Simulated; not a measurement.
# Cs2BiAgCl6, PBE: a self-consistent calculation at fixed positions

Program: an electronic-structure code (development build), plane waves with its own PAW datasets. The cell is a known structure type with other elements put in, at an estimated volume. It was generated, and needn't be a real material.

## Input

Lengths are in Å, energies in eV and positions fractional. Keys for the starting density, mixing and convergence are left out.

```yaml
crystal:
  lattice:
    - [0.0, 5.288008, 5.288008]
    - [5.288008, 0.0, 5.288008]
    - [5.288008, 5.288008, 0.0]
  atoms:
    - { symbol: Cs, position: [0.25, 0.25, 0.25] }
    - { symbol: Cs, position: [0.75, 0.75, 0.75] }
    - { symbol: Bi, position: [0.0, 0.0, 0.0] }
    - { symbol: Ag, position: [0.5, 0.5, 0.5] }
    - { symbol: Cl, position: [0.76021, 0.23979, 0.23979] }
    - { symbol: Cl, position: [0.23979, 0.76021, 0.23979] }
    - { symbol: Cl, position: [0.23979, 0.76021, 0.76021] }
    - { symbol: Cl, position: [0.76021, 0.23979, 0.76021] }
    - { symbol: Cl, position: [0.23979, 0.23979, 0.76021] }
    - { symbol: Cl, position: [0.76021, 0.76021, 0.23979] }
kpoints:
  mp_grid: { grid: [3, 3, 3], shift: [0.0, 0.0, 0.0] }
magnetization:
  spin_polarized: false
scf:
  occupations: { method: fermi_dirac }
  lower_state_search: "off"
hamiltonian:
  pseudopotentials: { kind: paw }
  xc: pbe
basis:
  ecutwfc: 420
```

## Result

- Free energy: -37818.1674 eV per cell, -3781.8167 eV per atom (its zero depends on the PAW datasets)
- Energy extrapolated to zero smearing: -37818.1674 eV per cell
- Valence electrons: 94
- k-points at the start of the run: 4
- Spin: not polarised

Electrons near each atom are the smooth valence density's integral over a sphere (radii in Å: Cs 1.40, Bi 1.40, Ag 1.40, Cl 1.28). The spheres may overlap, only waves up to 11 Å⁻¹ are summed, and the values aren't ionic charges.

| Atom | Electrons |
|---|---|
| Cs 1 | 6.68 |
| Cs 2 | 6.68 |
| Bi 3 | 12.85 |
| Ag 4 | 17.85 |
| Cl 5 | 6.26 |
| Cl 6 | 6.26 |
| Cl 7 | 6.26 |
| Cl 8 | 6.26 |
| Cl 9 | 6.26 |
| Cl 10 | 6.26 |

Long-wave Fourier components of the smooth valence density, as its integral over the cell times exp(-iG·r), in electrons:

| h k l | d, Å | Re | Im |
|---|---|---|---|
| 0 0 1 | 6.106 | -2.33 | 0.00 |
| 0 1 0 | 6.106 | -2.33 | 0.00 |
| 1 0 0 | 6.106 | -2.33 | 0.00 |
| 1 1 1 | 6.106 | -2.33 | 0.00 |
| 0 1 1 | 5.288 | 27.4 | 0.00 |
| 1 0 1 | 5.288 | 27.4 | 0.00 |
| 1 1 0 | 5.288 | 27.4 | 0.00 |
| 1 2 1 | 3.739 | 23.5 | 0.00 |
| 2 1 1 | 3.739 | 23.5 | 0.00 |
| 0 1 -1 | 3.739 | 23.5 | 0.00 |
| 1 0 -1 | 3.739 | 23.5 | 0.00 |
| 1 1 2 | 3.739 | 23.5 | 0.00 |
| 1 -1 0 | 3.739 | 23.5 | 0.00 |
| 1 2 2 | 3.189 | -5.37 | 0.00 |

This state isn't known to be the ground state.
